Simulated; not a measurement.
# TbSbBa2O6, PBE +U: a self-consistent calculation at fixed positions

Program: an electronic-structure code (development build), plane waves with its own PAW datasets. The cell is a known structure type with other elements put in, at an estimated volume. It was generated, and needn't be a real material.

## Input

Lengths are in Å, energies in eV and positions fractional. Keys for the starting density, mixing and convergence are left out.

```yaml
crystal:
  lattice:
    - [0.0, 4.23663637, 4.23663637]
    - [4.23663637, 0.0, 4.23663637]
    - [4.23663637, 4.23663637, 0.0]
  atoms:
    - { symbol: Tb, position: [0.0, 0.0, 0.0], spin: 6.0 }
    - { symbol: Sb, position: [0.5, 0.5, 0.5] }
    - { symbol: Ba, position: [0.25, 0.25, 0.25] }
    - { symbol: Ba, position: [0.75, 0.75, 0.75] }
    - { symbol: O, position: [0.733675943, 0.266324057, 0.266324057] }
    - { symbol: O, position: [0.266324057, 0.733675943, 0.733675943] }
    - { symbol: O, position: [0.266324057, 0.733675943, 0.266324057] }
    - { symbol: O, position: [0.733675943, 0.266324057, 0.733675943] }
    - { symbol: O, position: [0.266324057, 0.266324057, 0.733675943] }
    - { symbol: O, position: [0.733675943, 0.733675943, 0.266324057] }
kpoints:
  mp_grid: { grid: [4, 4, 4], shift: [0.0, 0.0, 0.0] }
magnetization:
  spin_polarized: true
scf:
  occupations: { method: fermi_dirac }
hamiltonian:
  pseudopotentials: { kind: paw }
  xc: pbe
  hubbard:
    sites: [{ species: Tb, l: f, u_eff: 7.09 }]
    projectors: all-electron-ortho-atomic
basis:
  ecutwfc: 420
```

## Result

- Free energy: -31742.7328 eV per cell, -3174.2733 eV per atom (its zero depends on the PAW datasets)
- Energy extrapolated to zero smearing: -31742.7328 eV per cell
- Valence electrons: 90
- k-points at the start of the run: 8
- Spin: collinear
- Total spin moment of the cell: about 6.0 μB

Electrons near each atom are the smooth valence density's integral over a sphere (radii in Å: Tb 1.40, Sb 1.40, Ba 1.40, O 0.95). The spheres may overlap, only waves up to 11 Å⁻¹ are summed, and the values aren't ionic charges. The spin moments are the program's own, from other spheres that don't overlap.

| Atom | Electrons | Spin moment, μB |
|---|---|---|
| Tb 1 | 16.94 | 5.88 |
| Sb 2 | 14.06 | 0.00 |
| Ba 3 | 7.36 | 0.00 |
| Ba 4 | 7.36 | 0.00 |
| O 5 | 5.73 | -0.01 |
| O 6 | 5.73 | -0.01 |
| O 7 | 5.73 | -0.01 |
| O 8 | 5.73 | -0.01 |
| O 9 | 5.73 | -0.01 |
| O 10 | 5.73 | -0.01 |

Eigenvalues of the Hubbard occupation matrices (spin up; spin down):

- Tb 1 4f: 0.99 0.99 0.99 1.00 1.00 1.00 1.00; 0.01 0.01 0.01 0.02 0.02 0.02 1.00

Long-wave Fourier components of the smooth valence density, as its integral over the cell times exp(-iG·r), in electrons:

| h k l | d, Å | Re | Im |
|---|---|---|---|
| 0 0 1 | 4.892 | 0.10 | 0.00 |
| 0 1 0 | 4.892 | 0.10 | 0.00 |
| 1 0 0 | 4.892 | 0.10 | 0.00 |
| 1 1 1 | 4.892 | 0.10 | 0.00 |
| 0 1 1 | 4.237 | 24.8 | 0.00 |
| 1 0 1 | 4.237 | 24.8 | 0.00 |
| 1 1 0 | 4.237 | 24.8 | 0.00 |
| 0 1 -1 | 2.996 | 18.3 | 0.00 |
| 1 0 -1 | 2.996 | 18.3 | 0.00 |
| 1 1 2 | 2.996 | 18.3 | 0.00 |
| 1 2 1 | 2.996 | 18.3 | 0.00 |
| 1 -1 0 | 2.996 | 18.3 | 0.00 |
| 2 1 1 | 2.996 | 18.3 | 0.00 |
| 0 1 2 | 2.555 | 3.22 | 0.00 |

This state isn't known to be the ground state. An open f shell has many self-consistent states, and a run often ends in a higher one.
